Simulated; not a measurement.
# Tl3LiEu, a composed functional: a self-consistent calculation at fixed positions

Program: an electronic-structure code (development build), plane waves with its own PAW datasets. The cell is a known structure type with other elements put in, then strained and with its atoms displaced. It was generated, and needn't be a real material.

## Input

Lengths are in Å, energies in eV and positions fractional. Keys for the starting density, mixing and convergence are left out.

```yaml
crystal:
  lattice:
    - [4.671352, 0.010147, -0.019578]
    - [0.010147, 4.839372, -0.119988]
    - [-0.019578, -0.119988, 5.02632]
  atoms:
    - { symbol: Tl, position: [0.459207, 0.001165, 0.984628] }
    - { symbol: Tl, position: [0.950583, 0.492451, 0.015184] }
    - { symbol: Tl, position: [0.037136, 0.016818, 0.462809] }
    - { symbol: Li, position: [0.009556, 0.022829, 0.017553] }
    - { symbol: Eu, position: [0.479882, 0.527926, 0.499229] }
kpoints:
  mp_grid: { grid: [4, 4, 4], shift: [0.0, 0.5, 0.0] }
magnetization:
  spin_polarized: false
scf:
  occupations: { method: fermi_dirac, width: 0.0191 }
  lower_state_search: "off"
hamiltonian:
  pseudopotentials: { kind: paw }
  xc: { exchange: pbe, correlation: lda }
basis:
  ecutwfc: 420
```

## Result

- Free energy: -43658.3737 eV per cell, -8731.6747 eV per atom (its zero depends on the PAW datasets)
- Energy extrapolated to zero smearing: -43658.3628 eV per cell
- Valence electrons: 59
- k-points at the start of the run: 32
- Spin: not polarised

Electrons near each atom are the smooth valence density's integral over a sphere (radii in Å: Tl 1.40, Li 1.40, Eu 1.40). The spheres may overlap, only waves up to 11 Å⁻¹ are summed, and the values aren't ionic charges.

| Atom | Electrons |
|---|---|
| Tl 1 | 11.50 |
| Tl 2 | 11.47 |
| Tl 3 | 11.49 |
| Li 4 | 4.09 |
| Eu 5 | 14.80 |

Long-wave Fourier components of the smooth valence density, as its integral over the cell times exp(-iG·r), in electrons:

| h k l | d, Å | Re | Im |
|---|---|---|---|
| 0 0 1 | 5.022 | -0.62 | -2.67 |
| 0 1 0 | 4.835 | -0.67 | 0.36 |
| 1 0 0 | 4.671 | -1.08 | -3.55 |
| 0 1 -1 | 3.571 | 5.30 | -1.35 |
| 1 0 -1 | 3.434 | 5.08 | 6.84 |
| 1 0 1 | 3.407 | 5.01 | -0.01 |
| 0 1 1 | 3.401 | 4.63 | -2.28 |
| 1 1 0 | 3.366 | 5.05 | -8.19 |
| 1 -1 0 | 3.353 | 4.78 | -1.71 |
| 1 1 -1 | 2.849 | -25.2 | 0.00 |
| 1 -1 1 | 2.825 | -25.7 | -6.89 |
| 1 -1 -1 | 2.753 | -24.6 | -3.27 |
| 1 1 1 | 2.746 | -25.2 | -3.30 |
| 0 0 2 | 2.511 | 25.5 | 2.23 |

This state isn't known to be the ground state.
